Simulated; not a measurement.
# SrRu4, r2SCAN with spin-orbit coupling: a self-consistent calculation at fixed positions

Program: an electronic-structure code (development build), plane waves with its own PAW datasets. The cell is a known structure type with other elements put in, at an estimated volume. It was generated, and needn't be a real material.

## Input

Lengths are in Å, energies in eV and positions fractional. Keys for the starting density, mixing and convergence are left out.

```yaml
crystal:
  lattice:
    - [0.0, 4.211168, 0.0]
    - [4.211168, 0.0, 0.0]
    - [2.105584, 2.105584, -5.097979]
  atoms:
    - { symbol: Sr, position: [0.0, 0.0, 0.0] }
    - { symbol: Ru, position: [0.38, 0.38, 0.24] }
    - { symbol: Ru, position: [0.62, 0.62, 0.76] }
    - { symbol: Ru, position: [0.75, 0.25, 0.5] }
    - { symbol: Ru, position: [0.25, 0.75, 0.5] }
kpoints:
  mp_grid: { grid: [5, 5, 4], shift: [0.5, 0.5, 0.5] }
magnetization:
  noncollinear: true
  spin_orbit: true
scf:
  occupations: { method: cold, width: 0.0468 }
hamiltonian:
  pseudopotentials: { kind: paw_fr }
  xc: r2scan
basis:
  ecutwfc: 500
```

## Result

- Free energy: -27085.8968 eV per cell, -5417.1794 eV per atom (its zero depends on the PAW datasets)
- Energy extrapolated to zero smearing: -27085.8957 eV per cell
- Valence electrons: 74
- k-points at the start of the run: 30
- Spin: spinor wavefunctions, with every site's spin moment under 0.01 μB

Electrons near each atom are the smooth valence density's integral over a sphere (radii in Å: Sr 1.40, Ru 1.40). The spheres may overlap, only waves up to 11 Å⁻¹ are summed, and the values aren't ionic charges.

| Atom | Electrons |
|---|---|
| Sr 1 | 8.17 |
| Ru 2 | 15.46 |
| Ru 3 | 15.46 |
| Ru 4 | 15.32 |
| Ru 5 | 15.32 |

Long-wave Fourier components of the smooth valence density, as its integral over the cell times exp(-iG·r), in electrons:

| h k l | d, Å | Re | Im |
|---|---|---|---|
| 0 0 1 | 5.098 | -17.5 | 0.00 |
| 0 1 0 | 3.892 | -11.0 | 0.00 |
| 0 1 1 | 3.892 | -11.0 | 0.00 |
| 1 0 0 | 3.892 | -11.0 | 0.00 |
| 1 0 1 | 3.892 | -11.0 | 0.00 |
| 1 1 1 | 2.978 | 4.54 | 0.00 |
| 1 -1 0 | 2.978 | 4.54 | 0.00 |
| 0 1 2 | 2.645 | 14.8 | 0.00 |
| 0 1 -1 | 2.645 | 14.8 | 0.00 |
| 1 0 2 | 2.645 | 14.8 | 0.00 |
| 1 0 -1 | 2.645 | 14.8 | 0.00 |
| 1 1 0 | 2.571 | 21.2 | 0.00 |
| 1 1 2 | 2.571 | 21.2 | 0.00 |
| 1 -1 1 | 2.571 | 21.2 | 0.00 |

A later search on this cell and these settings reached a state 9.3 meV per atom lower, so the state above isn't the ground state.
